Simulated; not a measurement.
# FeO3Si, PBE with spin-orbit coupling: a self-consistent calculation at fixed positions

Program: an electronic-structure code (development build), plane waves with its own PAW datasets. The cell is a known structure type with other elements put in, then strained and with its atoms displaced. It was generated, and needn't be a real material.

## Input

Lengths are in Å, energies in eV and positions fractional. Keys for the starting density, mixing and convergence are left out.

```yaml
crystal:
  lattice:
    - [3.649655, 0.082959, -0.002288]
    - [0.108436, 3.29578, 0.097896]
    - [0.023766, 0.121336, 3.724123]
  atoms:
    - { symbol: Fe, position: [0.495614, 0.478597, 0.502348], spin: 4, spin_axis: [0.00638, 0.03256, 0.99945] }
    - { symbol: O, position: [0.01229, 0.489203, 0.464921] }
    - { symbol: O, position: [0.495602, 0.997528, 0.469157] }
    - { symbol: O, position: [0.495752, 0.489258, 0.019841] }
    - { symbol: Si, position: [0.004443, 0.014618, 0.970415] }
kpoints:
  mp_grid: { grid: [5, 6, 5], shift: [0.0, 0.5, 0.5] }
magnetization:
  noncollinear: true
  spin_orbit: true
scf:
  occupations: { method: fermi_dirac }
hamiltonian:
  pseudopotentials: { kind: paw_fr }
  xc: pbe
basis:
  ecutwfc: 420
```

## Result

- Free energy: -6813.2260 eV per cell, -1362.6452 eV per atom (its zero depends on the PAW datasets)
- Energy extrapolated to zero smearing: -6813.1768 eV per cell
- Valence electrons: 38
- k-points at the start of the run: 150
- Spin: spinor wavefunctions
- Total spin moment of the cell: about (0.0, 0.0, 2.0) μB

Electrons near each atom are the smooth valence density's integral over a sphere (radii in Å: Fe 1.40, O 0.95, Si 1.40). The spheres may overlap, only waves up to 11 Å⁻¹ are summed, and the values aren't ionic charges. The spin moments are the program's own, under a smooth weight round each atom that overlaps its neighbours', so an atom can show some of a neighbour's spin and they needn't add up to the total.

| Atom | Electrons | Spin moment (x, y, z), μB |
|---|---|---|
| Fe 1 | 18.92 | 0.00, -0.03, 1.59 |
| O 2 | 5.74 | 0.00, -0.01, 0.29 |
| O 3 | 5.96 | 0.00, -0.01, 0.61 |
| O 4 | 5.71 | 0.00, 0.00, 0.24 |
| Si 5 | 2.74 | 0.00, 0.00, 0.04 |

Long-wave Fourier components of the smooth valence density, as the integral over the cell of the density times exp(-iG·r), in electrons:

| h k l | d, Å | Re | Im |
|---|---|---|---|
| 0 0 1 | 3.719 | -15.7 | -2.17 |
| 1 0 0 | 3.645 | -15.8 | -1.02 |
| 0 1 0 | 3.288 | -15.2 | -2.24 |
| 1 0 1 | 2.607 | 6.84 | 0.92 |
| 1 0 -1 | 2.599 | 7.02 | 0.24 |
| 0 1 1 | 2.543 | 6.57 | 1.80 |
| 1 1 0 | 2.511 | 6.48 | 1.83 |
| 0 1 -1 | 2.390 | 6.31 | 0.75 |
| 1 -1 0 | 2.377 | 6.29 | -0.68 |
| 1 1 1 | 2.131 | 1.04 | 0.06 |
| 1 -1 -1 | 2.043 | 0.64 | -0.64 |
| 1 1 -1 | 2.035 | 0.80 | -2.03 |
| 1 -1 1 | 1.965 | 0.61 | 1.34 |
| 0 0 2 | 1.859 | 15.4 | 1.29 |

A later search on this cell and these settings reached a state 4.7 meV per atom lower, so the state above isn't the ground state.
